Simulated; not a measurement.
# Na2N4P2H, PBE: a self-consistent calculation at fixed positions

Program: an electronic-structure code (development build), plane waves with its own PAW datasets. The cell is a crystal's, with a point defect. It was generated, and needn't be a real material.

## Input

Lengths are in Å, energies in eV and positions fractional. Keys for the starting density, mixing and convergence are left out.

```yaml
crystal:
  lattice:
    - [-2.540221, 2.52309, 3.56602]
    - [2.383133, -2.56337, 3.482766]
    - [2.626537, 2.649686, -3.59473]
  atoms:
    - { symbol: Na, position: [0.504199, 0.508928, 0.011006] }
    - { symbol: Na, position: [0.244109, 0.737691, 0.491323] }
    - { symbol: "N", position: [0.347542, 0.208442, 0.335662] }
    - { symbol: "N", position: [0.757687, 0.123303, 0.131608] }
    - { symbol: "N", position: [0.850783, 0.991117, 0.62836] }
    - { symbol: "N", position: [0.005803, 0.630225, 0.876943] }
    - { symbol: P, position: [0.002973, 0.988665, 0.991265] }
    - { symbol: P, position: [0.770659, 0.26771, 0.526668] }
    - { symbol: H, position: [0.353562, 0.008295, 0.020616] }
kpoints:
  mp_grid: { grid: [4, 5, 5], shift: [0.0, 0.0, 0.0] }
magnetization:
  spin_polarized: false
scf:
  occupations: { method: fermi_dirac }
  lower_state_search: "off"
hamiltonian:
  pseudopotentials: { kind: paw }
  xc: pbe
total_charge: -1
basis:
  ecutwfc: 420
```

## Result

- Free energy: -6025.2904 eV per cell, -669.4767 eV per atom (its zero depends on the PAW datasets)
- Energy extrapolated to zero smearing: -6025.2831 eV per cell
- Valence electrons: 50
- k-points at the start of the run: 51
- Spin: not polarised

Electrons near each atom are the smooth valence density's integral over a sphere (radii in Å: Na 1.40, N 1.02, P 1.39, H 0.66). The spheres may overlap, only waves up to 11 Å⁻¹ are summed, and the values aren't ionic charges.

| Atom | Electrons |
|---|---|
| Na 1 | 8.49 |
| Na 2 | 8.51 |
| N 3 | 5.39 |
| N 4 | 5.19 |
| N 5 | 5.31 |
| N 6 | 5.54 |
| P 7 | 8.42 |
| P 8 | 7.20 |
| H 9 | 0.78 |

Long-wave Fourier components of the smooth valence density, as its integral over the cell times exp(-iG·r), in electrons:

| h k l | d, Å | Re | Im |
|---|---|---|---|
| 0 1 -1 | 4.188 | 0.71 | -0.45 |
| 1 0 -1 | 4.167 | -0.17 | -0.94 |
| 1 0 0 | 4.148 | -0.15 | -1.40 |
| 0 1 0 | 3.996 | 0.57 | 1.70 |
| 0 0 1 | 3.658 | 1.54 | -0.99 |
| 1 -1 0 | 3.537 | -0.84 | -0.16 |
| 1 1 -1 | 3.522 | 1.46 | -0.96 |
| 1 1 -2 | 2.588 | 13.9 | 7.74 |
| 1 -1 1 | 2.585 | 8.33 | -1.81 |
| 2 0 -1 | 2.527 | 14.6 | -7.33 |
| 1 -1 -1 | 2.502 | 9.03 | -0.60 |
| 1 1 0 | 2.488 | 12.7 | 7.16 |
| 0 2 -1 | 2.466 | 15.3 | -7.32 |
| 0 1 -2 | 2.231 | -3.40 | 11.5 |

This state isn't known to be the ground state.
